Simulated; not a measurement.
# Ir3DyHo2, PBE: a self-consistent calculation at fixed positions

Program: an electronic-structure code (development build), plane waves with its own PAW datasets. The cell is a known structure type with other elements put in, at an estimated volume. It was generated, and needn't be a real material.

## Input

Lengths are in Å, energies in eV and positions fractional. Keys for the starting density, mixing and convergence are left out.

```yaml
crystal:
  lattice:
    - [3.08235474, 5.33879256, 0.0]
    - [-3.08235474, 5.33879256, 0.0]
    - [0.0, 0.0, 3.65425096]
  atoms:
    - { symbol: Ir, position: [0.5, 0.5, 0.5], spin: 1.0 }
    - { symbol: Ir, position: [0.5, 0.0, 0.5], spin: -1.0 }
    - { symbol: Ir, position: [0.0, 0.5, 0.5], spin: 1.0 }
    - { symbol: Dy, position: [0.0, 0.0, 0.0], spin: -5.0 }
    - { symbol: Ho, position: [0.3333, 0.3334, 0.0], spin: 4.0 }
    - { symbol: Ho, position: [0.6666, 0.6667, 0.0], spin: -4.0 }
kpoints:
  mp_grid: { grid: [4, 4, 5], shift: [0.0, 0.0, 0.5] }
magnetization:
  spin_polarized: true
scf:
  occupations: { method: fermi_dirac }
hamiltonian:
  pseudopotentials: { kind: paw }
  xc: pbe
basis:
  ecutwfc: 420
```

## Result

- Free energy: -69049.5943 eV per cell, -11508.2657 eV per atom (its zero depends on the PAW datasets)
- Energy extrapolated to zero smearing: -69049.4619 eV per cell
- Valence electrons: 113
- k-points at the start of the run: 42 (the crystal's symmetry wasn't imposed)
- Spin: collinear
- Total spin moment of the cell: about -4.6 μB

Electrons near each atom are the smooth valence density's integral over a sphere (radii in Å: Ir 1.40, Dy 1.40, Ho 1.40). The spheres may overlap, only waves up to 11 Å⁻¹ are summed, and the values aren't ionic charges. The spin moments are the program's own, from other spheres that don't overlap.

| Atom | Electrons | Spin moment, μB |
|---|---|---|
| Ir 1 | 16.19 | 0.01 |
| Ir 2 | 16.19 | 0.01 |
| Ir 3 | 16.19 | 0.01 |
| Dy 4 | 17.65 | -4.59 |
| Ho 5 | 19.72 | 3.82 |
| Ho 6 | 19.72 | -3.82 |

Long-wave Fourier components of the smooth valence density, as its integral over the cell times exp(-iG·r), in electrons:

| h k l | d, Å | Re | Im |
|---|---|---|---|
| 0 1 0 | 5.339 | -15.4 | 0.00 |
| 1 0 0 | 5.339 | -15.4 | 0.00 |
| 1 1 0 | 5.339 | -15.4 | 0.00 |
| 0 0 1 | 3.654 | 9.32 | 0.00 |
| 1 -1 0 | 3.082 | 30.0 | 0.02 |
| 1 2 0 | 3.082 | 30.0 | -0.01 |
| 2 1 0 | 3.082 | 30.0 | 0.01 |
| 0 1 1 | 3.015 | 9.08 | 0.00 |
| 0 1 -1 | 3.015 | 9.08 | 0.00 |
| 1 0 1 | 3.015 | 9.08 | -0.01 |
| 1 0 -1 | 3.015 | 9.08 | 0.00 |
| 1 1 1 | 3.015 | 9.09 | 0.00 |
| 1 1 -1 | 3.015 | 9.09 | 0.00 |
| 0 2 0 | 2.669 | 25.5 | 0.01 |

This state isn't known to be the ground state. An open f shell has many self-consistent states, and a run often ends in a higher one.
